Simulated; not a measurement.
# Cr8Cl16, revPBE: a self-consistent calculation at fixed positions

Program: an electronic-structure code (development build), plane waves with its own PAW datasets. The cell is a crystal's, with a point defect. It was generated, and needn't be a real material.

## Input

Lengths are in Å, energies in eV and positions fractional. Keys for the starting density, mixing and convergence are left out.

```yaml
crystal:
  lattice:
    - [12.676253, 0.037805, -0.067837]
    - [-0.000821, 5.941999, 3.343643]
    - [-0.034834, -6.024229, 3.484403]
  atoms:
    - { symbol: Cr, position: [0.005922, 0.009242, 0.010458] }
    - { symbol: Cr, position: [0.993865, 0.506654, 0.494682] }
    - { symbol: Cr, position: [0.503425, 0.002268, 0.00793] }
    - { symbol: Cl, position: [0.491831, 0.499271, 0.47604] }
    - { symbol: Cr, position: [0.254458, 0.495705, 0.00365] }
    - { symbol: Cr, position: [0.244623, 0.989045, 0.484483] }
    - { symbol: Cr, position: [0.759855, 0.500816, 0.998458] }
    - { symbol: Cr, position: [0.761228, 0.017571, 0.519649] }
    - { symbol: Cl, position: [0.191184, 0.607762, 0.380078] }
    - { symbol: Cl, position: [0.177301, 0.129227, 0.866674] }
    - { symbol: Cl, position: [0.6704, 0.634318, 0.359582] }
    - { symbol: Cl, position: [0.683496, 0.141307, 0.861655] }
    - { symbol: Cl, position: [0.312032, 0.876017, 0.150328] }
    - { symbol: Cr, position: [0.333513, 0.378175, 0.639912] }
    - { symbol: Cl, position: [0.813712, 0.874365, 0.141795] }
    - { symbol: Cl, position: [0.818642, 0.381314, 0.641735] }
    - { symbol: Cl, position: [0.433986, 0.374127, 0.143999] }
    - { symbol: Cl, position: [0.425179, 0.87432, 0.651154] }
    - { symbol: Cl, position: [0.926322, 0.371578, 0.154981] }
    - { symbol: Cl, position: [0.928282, 0.843693, 0.613793] }
    - { symbol: Cl, position: [0.071993, 0.115145, 0.341016] }
    - { symbol: Cl, position: [0.059743, 0.642907, 0.845577] }
    - { symbol: Cl, position: [0.558455, 0.113762, 0.35695] }
    - { symbol: Cl, position: [0.562329, 0.659939, 0.881561] }
kpoints:
  mp_grid: { grid: [2, 3, 3], shift: [0.5, 0.5, 0.5] }
magnetization:
  spin_polarized: false
scf:
  occupations: { method: fermi_dirac, width: 0.0291 }
  lower_state_search: "off"
hamiltonian:
  pseudopotentials: { kind: paw }
  xc: revpbe
basis:
  ecutwfc: 420
```

## Result

- Free energy: -44360.5825 eV per cell, -1848.3576 eV per atom (its zero depends on the PAW datasets)
- Energy extrapolated to zero smearing: -44360.4885 eV per cell
- Valence electrons: 224
- k-points at the start of the run: 9
- Spin: not polarised

Electrons near each atom are the smooth valence density's integral over a sphere (radii in Å: Cr 1.40, Cl 1.28). The spheres may overlap, only waves up to 11 Å⁻¹ are summed, and the values aren't ionic charges.

| Atom | Electrons |
|---|---|
| Cr 1 | 13.32 |
| Cr 2 | 13.47 |
| Cr 3 | 13.38 |
| Cl 4 | 6.37 |
| Cr 5 | 13.13 |
| Cr 6 | 13.19 |
| Cr 7 | 13.19 |
| Cr 8 | 13.16 |
| Cl 9 | 6.26 |
| Cl 10 | 6.24 |
| Cl 11 | 6.22 |
| Cl 12 | 6.28 |
| Cl 13 | 6.30 |
| Cr 14 | 12.88 |
| Cl 15 | 6.27 |
| Cl 16 | 6.30 |
| Cl 17 | 6.30 |
| Cl 18 | 6.23 |
| Cl 19 | 6.33 |
| Cl 20 | 6.31 |
| Cl 21 | 6.31 |
| Cl 22 | 6.32 |
| Cl 23 | 6.26 |
| Cl 24 | 6.27 |

Long-wave Fourier components of the smooth valence density, as the integral over the cell of the density times exp(-iG·r), in electrons:

| h k l | d, Å | Re | Im |
|---|---|---|---|
| 1 0 0 | 12.676 | 3.93 | -6.25 |
| 2 0 0 | 6.338 | -8.73 | 10.5 |
| 0 0 1 | 5.991 | 1.82 | 1.02 |
| 0 1 -1 | 5.982 | -3.67 | 5.04 |
| 0 1 0 | 5.869 | 2.06 | -3.72 |
| 1 0 -1 | 5.441 | -7.63 | 5.90 |
| 1 1 -1 | 5.421 | 12.8 | -5.47 |
| 1 -1 1 | 5.398 | 2.46 | 2.26 |
| 1 0 1 | 5.391 | -4.46 | 2.10 |
| 1 -1 0 | 5.339 | -0.95 | 0.78 |
| 1 1 0 | 5.313 | -6.65 | 5.24 |
| 2 0 -1 | 4.380 | 13.4 | -1.81 |
| 2 1 -1 | 4.362 | 83.8 | -6.09 |
| 2 -1 1 | 4.338 | 95.5 | -1.12 |

This state isn't known to be the ground state. Spin polarisation was switched off, and a magnetic state may lie much lower.
